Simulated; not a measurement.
# Ru2Si2Ho2, r2SCAN: a self-consistent calculation at fixed positions

Program: an electronic-structure code (development build), plane waves with its own PAW datasets. The cell is a known structure type with other elements put in, at an estimated volume. It was generated, and needn't be a real material.

## Input

Lengths are in Å, energies in eV and positions fractional. Keys for the starting density, mixing and convergence are left out.

```yaml
crystal:
  lattice:
    - [4.147831, 0.0, 0.0]
    - [0.0, 4.147831, 0.0]
    - [0.0, 0.0, 6.546277]
  atoms:
    - { symbol: Ru, position: [0.75, 0.25, 0.0] }
    - { symbol: Ru, position: [0.25, 0.75, 0.0] }
    - { symbol: Si, position: [0.25, 0.25, 0.175] }
    - { symbol: Si, position: [0.75, 0.75, 0.825] }
    - { symbol: Ho, position: [0.25, 0.25, 0.679] }
    - { symbol: Ho, position: [0.75, 0.75, 0.321] }
kpoints:
  mp_grid: { grid: [4, 4, 3], shift: [0.0, 0.0, 0.5] }
magnetization:
  spin_polarized: false
scf:
  occupations: { method: fermi_dirac }
  lower_state_search: standard
hamiltonian:
  pseudopotentials: { kind: paw }
  xc: r2scan
basis:
  ecutwfc: 500
```

## Result

- Free energy: -35720.2608 eV per cell, -5953.3768 eV per atom (its zero depends on the PAW datasets)
- Energy extrapolated to zero smearing: -35719.8588 eV per cell
- Valence electrons: 82
- k-points at the start of the run: 26 (the crystal's symmetry wasn't imposed)
- Spin: not polarised

Electrons near each atom are the smooth valence density's integral over a sphere (radii in Å: Ru 1.40, Si 1.40, Ho 1.40). The spheres may overlap, only waves up to 11 Å⁻¹ are summed, and the values aren't ionic charges.

| Atom | Electrons |
|---|---|
| Ru 1 | 15.65 |
| Ru 2 | 15.65 |
| Si 3 | 3.98 |
| Si 4 | 3.98 |
| Ho 5 | 18.97 |
| Ho 6 | 18.97 |

Long-wave Fourier components of the smooth valence density, as the integral over the cell of the density times exp(-iG·r), in electrons:

| h k l | d, Å | Re | Im |
|---|---|---|---|
| 0 0 1 | 6.546 | 15.4 | 0.00 |
| 0 1 1 | 3.504 | 24.1 | -0.01 |
| 0 1 -1 | 3.504 | -24.1 | -0.01 |
| 1 0 1 | 3.504 | 24.1 | 0.01 |
| 1 0 -1 | 3.504 | -24.1 | 0.01 |
| 0 0 2 | 3.273 | 1.01 | 0.00 |
| 1 1 0 | 2.933 | -9.75 | 0.00 |
| 1 -1 0 | 2.933 | 9.75 | 0.00 |
| 1 1 1 | 2.677 | 27.4 | 0.00 |
| 1 1 -1 | 2.677 | 27.4 | 0.00 |
| 1 -1 1 | 2.677 | -27.4 | 0.00 |
| 1 -1 -1 | 2.677 | -27.4 | 0.00 |
| 0 1 2 | 2.570 | -19.7 | 0.00 |
| 0 1 -2 | 2.570 | 19.7 | 0.00 |

This state isn't known to be the ground state. Spin polarisation was switched off, and a magnetic state may lie much lower.
